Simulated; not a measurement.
# S2, a composed functional: a self-consistent calculation at fixed positions

Program: an electronic-structure code (development build), plane waves with its own PAW datasets. The system is an isolated atom, molecule or cluster in a periodic box.

## Input

Lengths are in Å, energies in eV and positions fractional. Keys for the starting density, mixing and convergence are left out.

```yaml
crystal:
  lattice:
    - [13.285227, 0.0, 0.0]
    - [0.0, 10.447573, 0.0]
    - [0.0, 0.0, 9.929601]
  atoms:
    - { symbol: S, position: [0.58926, 0.427828, 0.129565] }
    - { symbol: S, position: [0.76233, 0.470769, 0.147399] }
kpoints:
  mp_grid: { grid: [1, 1, 1], shift: [0.0, 0.0, 0.0] }
magnetization:
  spin_polarized: false
scf:
  occupations: { method: fermi_dirac, width: 0.0105 }
  lower_state_search: "off"
hamiltonian:
  pseudopotentials: { kind: paw }
  xc: { exchange: r2scan, correlation: pbe }
basis:
  ecutwfc: 500
```

## Result

- Free energy: -1807.8318 eV per cell, -903.9159 eV per atom (its zero depends on the PAW datasets)
- Energy extrapolated to zero smearing: -1807.8173 eV per cell
- Valence electrons: 12
- k-points at the start of the run: 1
- Spin: not polarised

Electrons near each atom are the smooth valence density's integral over a sphere (radii in Å: S 1.32). The spheres may overlap, only waves up to 11 Å⁻¹ are summed, and the values aren't ionic charges.

| Atom | Electrons |
|---|---|
| S 1 | 4.85 |
| S 2 | 4.85 |

Long-wave Fourier components of the smooth valence density, as its integral over the cell times exp(-iG·r), in electrons:

| h k l | d, Å | Re | Im |
|---|---|---|---|
| 1 0 0 | 13.285 | -4.43 | 8.81 |
| 0 1 0 | 10.448 | -10.5 | -3.45 |
| 0 0 1 | 9.930 | 7.10 | -8.41 |
| 1 1 0 | 8.212 | 5.90 | -5.91 |
| 1 -1 0 | 8.212 | 1.44 | -9.66 |
| 1 0 1 | 7.954 | 3.44 | 8.06 |
| 1 0 -1 | 7.954 | -9.08 | 2.17 |
| 0 1 1 | 7.197 | -8.55 | 5.26 |
| 0 1 -1 | 7.197 | -3.80 | -9.45 |
| 2 0 0 | 6.643 | -2.85 | -3.84 |
| 1 1 1 | 6.328 | -0.62 | -7.31 |
| 1 1 -1 | 6.328 | 7.97 | 0.67 |
| 1 -1 1 | 6.328 | -5.79 | -6.57 |
| 1 -1 -1 | 6.328 | 7.81 | -4.82 |

This state isn't known to be the ground state.
